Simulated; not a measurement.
# Hg8O4Cl4, r2SCAN: a self-consistent calculation at fixed positions

Program: an electronic-structure code (development build), plane waves with its own PAW datasets. The cell is strained, with displaced atoms. It was generated, and needn't be a real material.

## Input

Lengths are in Å, energies in eV and positions fractional. Keys for the starting density, mixing and convergence are left out.

```yaml
crystal:
  lattice:
    - [-0.010179, 6.076446, -0.048987]
    - [5.975792, -3.048527, -0.009629]
    - [2.593589, 0.071266, -9.215816]
  atoms:
    - { symbol: Hg, position: [0.527713, 0.50208, 0.988223] }
    - { symbol: Hg, position: [0.002647, 0.477063, 0.491357] }
    - { symbol: Hg, position: [0.55362, 0.975017, 0.755523] }
    - { symbol: Hg, position: [0.418442, 0.989177, 0.240541] }
    - { symbol: Hg, position: [0.206248, 0.931408, 0.860748] }
    - { symbol: Hg, position: [0.2386, 0.108141, 0.596888] }
    - { symbol: Hg, position: [0.819064, 0.060981, 0.095463] }
    - { symbol: Hg, position: [0.760377, 0.910713, 0.404044] }
    - { symbol: O, position: [0.208042, 0.158906, 0.073355] }
    - { symbol: O, position: [0.104318, 0.877172, 0.420813] }
    - { symbol: O, position: [0.718246, 0.810441, 0.935645] }
    - { symbol: O, position: [0.930138, 0.161777, 0.562564] }
    - { symbol: Cl, position: [0.423829, 0.380924, 0.355625] }
    - { symbol: Cl, position: [0.106254, 0.619182, 0.125625] }
    - { symbol: Cl, position: [0.579901, 0.629114, 0.637577] }
    - { symbol: Cl, position: [0.922633, 0.388819, 0.866134] }
kpoints:
  mp_grid: { grid: [4, 3, 2], shift: [0.5, 0.0, 0.5] }
magnetization:
  spin_polarized: false
scf:
  occupations: { method: fermi_dirac, width: 0.0831 }
  lower_state_search: "off"
hamiltonian:
  pseudopotentials: { kind: paw }
  xc: r2scan
total_charge: -1
basis:
  ecutwfc: 500
```

## Result

- Free energy: -117213.9033 eV per cell, -7325.8690 eV per atom (its zero depends on the PAW datasets)
- Energy extrapolated to zero smearing: -117213.8683 eV per cell
- Valence electrons: 213
- k-points at the start of the run: 12
- Spin: not polarised

Electrons near each atom are the smooth valence density's integral over a sphere (radii in Å: Hg 1.40, O 0.95, Cl 1.28). The spheres may overlap, only waves up to 11 Å⁻¹ are summed, and the values aren't ionic charges.

| Atom | Electrons |
|---|---|
| Hg 1 | 19.01 |
| Hg 2 | 18.71 |
| Hg 3 | 18.93 |
| Hg 4 | 18.59 |
| Hg 5 | 18.95 |
| Hg 6 | 18.80 |
| Hg 7 | 18.66 |
| Hg 8 | 18.63 |
| O 9 | 5.57 |
| O 10 | 5.55 |
| O 11 | 5.76 |
| O 12 | 5.72 |
| Cl 13 | 6.26 |
| Cl 14 | 6.21 |
| Cl 15 | 6.28 |
| Cl 16 | 6.24 |

Long-wave Fourier components of the smooth valence density, as its integral over the cell times exp(-iG·r), in electrons:

| h k l | d, Å | Re | Im |
|---|---|---|---|
| 0 0 1 | 9.200 | -0.78 | 3.43 |
| 0 1 0 | 5.738 | 54.7 | 0.82 |
| 0 1 1 | 5.615 | -1.31 | 5.47 |
| 1 -1 0 | 5.387 | 0.42 | 4.58 |
| 1 0 0 | 5.353 | -7.30 | -2.71 |
| 1 0 1 | 4.945 | -12.4 | 0.89 |
| 1 -1 -1 | 4.902 | -5.23 | -2.01 |
| 0 0 2 | 4.600 | 24.7 | 4.19 |
| 1 -1 1 | 4.431 | 17.7 | -1.94 |
| 1 0 -1 | 4.363 | -32.3 | 8.85 |
| 0 1 -1 | 4.358 | -0.15 | 4.07 |
| 0 1 2 | 4.200 | -68.6 | -12.2 |
| 1 0 2 | 3.766 | 28.6 | 9.11 |
| 1 -1 -2 | 3.716 | 26.9 | 12.8 |

This state isn't known to be the ground state.
